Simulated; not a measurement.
# Rb2O6Al2H2, r2SCAN: a self-consistent calculation at fixed positions

Program: an electronic-structure code (development build), plane waves with its own PAW datasets. The cell is a known structure type with other elements put in, at an estimated volume. It was generated, and needn't be a real material.

## Input

Lengths are in Å, energies in eV and positions fractional. Keys for the starting density, mixing and convergence are left out.

```yaml
crystal:
  lattice:
    - [-0.286353, 5.966024, 0.0]
    - [7.524054, 2.983012, 0.0]
    - [0.992056, 0.000852, -3.950699]
  atoms:
    - { symbol: Rb, position: [0.32784, 0.32442, 0.70458] }
    - { symbol: Rb, position: [0.67216, 0.67558, 0.29542] }
    - { symbol: O, position: [0.80039, 0.37622, 0.9043] }
    - { symbol: O, position: [0.19961, 0.62378, 0.0957] }
    - { symbol: O, position: [0.71836, 0.15088, 0.2702] }
    - { symbol: O, position: [0.28164, 0.84912, 0.7298] }
    - { symbol: O, position: [0.10068, 0.15664, 0.2655] }
    - { symbol: O, position: [0.89932, 0.84336, 0.7345] }
    - { symbol: Al, position: [0.8801, 0.232, 0.138] }
    - { symbol: Al, position: [0.1199, 0.768, 0.862] }
    - { symbol: H, position: [0.808599, 0.044301, 0.45357] }
    - { symbol: H, position: [0.191401, 0.955699, 0.54643] }
kpoints:
  mp_grid: { grid: [3, 3, 5], shift: [0.5, 0.0, 0.5] }
magnetization:
  spin_polarized: false
scf:
  occupations: { method: fermi_dirac }
  lower_state_search: "off"
hamiltonian:
  pseudopotentials: { kind: paw }
  xc: r2scan
basis:
  ecutwfc: 500
```

## Result

- Free energy: -11056.1602 eV per cell, -921.3467 eV per atom (its zero depends on the PAW datasets)
- Energy extrapolated to zero smearing: -11056.0455 eV per cell
- Valence electrons: 62
- k-points at the start of the run: 23
- Spin: not polarised

Electrons near each atom are the smooth valence density's integral over a sphere (radii in Å: Rb 1.40, O 0.95, Al 1.40, H 0.66). The spheres may overlap, only waves up to 11 Å⁻¹ are summed, and the values aren't ionic charges.

| Atom | Electrons |
|---|---|
| Rb 1 | 7.46 |
| Rb 2 | 7.46 |
| O 3 | 5.91 |
| O 4 | 5.91 |
| O 5 | 6.09 |
| O 6 | 6.09 |
| O 7 | 5.90 |
| O 8 | 5.90 |
| Al 9 | 10.69 |
| Al 10 | 10.69 |
| H 11 | 0.98 |
| H 12 | 0.98 |

Long-wave Fourier components of the smooth valence density, as its integral over the cell times exp(-iG·r), in electrons:

| h k l | d, Å | Re | Im |
|---|---|---|---|
| 0 1 0 | 7.428 | 0.17 | 0.00 |
| 1 0 0 | 5.628 | 7.02 | 0.00 |
| 1 1 0 | 5.449 | 7.74 | 0.00 |
| 0 0 1 | 3.951 | 3.41 | 0.00 |
| 0 1 1 | 3.904 | -12.4 | 0.00 |
| 1 -1 0 | 3.901 | 0.80 | 0.00 |
| 1 2 0 | 3.726 | 1.84 | 0.00 |
| 0 2 0 | 3.714 | -14.1 | 0.00 |
| 1 0 -1 | 3.383 | -3.94 | 0.00 |
| 1 1 1 | 3.344 | -1.05 | 0.00 |
| 0 1 -1 | 3.182 | -1.41 | 0.00 |
| 0 2 1 | 3.110 | -29.3 | 0.00 |
| 1 0 1 | 3.102 | 10.0 | 0.00 |
| 1 -1 -1 | 3.087 | -20.4 | 0.00 |

This state isn't known to be the ground state.
